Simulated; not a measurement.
# As, BLYP: a self-consistent calculation at fixed positions

Program: an electronic-structure code (development build), plane waves with its own PAW datasets. The system is an isolated atom, molecule or cluster in a periodic box.

## Input

Lengths are in Å, energies in eV and positions fractional. Keys for the starting density, mixing and convergence are left out.

```yaml
crystal:
  lattice:
    - [8.506363, 0.0, 0.0]
    - [0.0, 8.726884, 0.0]
    - [0.0, 0.0, 10.68934]
  atoms:
    - { symbol: As, position: [0.171104, 0.793624, 0.751211] }
kpoints:
  mp_grid: { grid: [1, 1, 1], shift: [0.0, 0.0, 0.0] }
magnetization:
  spin_polarized: false
scf:
  occupations: { method: fermi_dirac }
  lower_state_search: "off"
hamiltonian:
  pseudopotentials: { kind: paw }
  xc: blyp
basis:
  ecutwfc: 420
```

## Result

- Free energy: -4863.1453 eV per cell, -4863.1453 eV per atom (its zero depends on the PAW datasets)
- Energy extrapolated to zero smearing: -4862.9373 eV per cell
- Valence electrons: 15
- k-points at the start of the run: 1
- Spin: not polarised

Electrons near each atom are the smooth valence density's integral over a sphere (radii in Å: As 1.40). The spheres may overlap, only waves up to 11 Å⁻¹ are summed, and the values aren't ionic charges.

| Atom | Electrons |
|---|---|
| As 1 | 13.42 |

Long-wave Fourier components of the smooth valence density, as its integral over the cell times exp(-iG·r), in electrons:

| h k l | d, Å | Re | Im |
|---|---|---|---|
| 0 0 1 | 10.689 | 0.11 | 14.4 |
| 0 1 0 | 8.727 | 3.82 | 13.6 |
| 1 0 0 | 8.506 | 6.69 | -12.4 |
| 0 1 1 | 6.760 | -13.0 | 3.77 |
| 0 1 -1 | 6.760 | 13.1 | -3.57 |
| 1 0 1 | 6.656 | 11.9 | 6.34 |
| 1 0 -1 | 6.656 | -11.8 | -6.52 |
| 1 1 0 | 6.091 | 13.0 | 2.92 |
| 1 -1 0 | 6.091 | -9.53 | -9.24 |
| 0 0 2 | 5.345 | -12.8 | 0.20 |
| 1 1 1 | 5.292 | -2.72 | 12.5 |
| 1 1 -1 | 5.292 | 2.91 | -12.5 |
| 1 -1 1 | 5.292 | 8.85 | -9.27 |
| 1 -1 -1 | 5.292 | -8.99 | 9.14 |

This state isn't known to be the ground state.
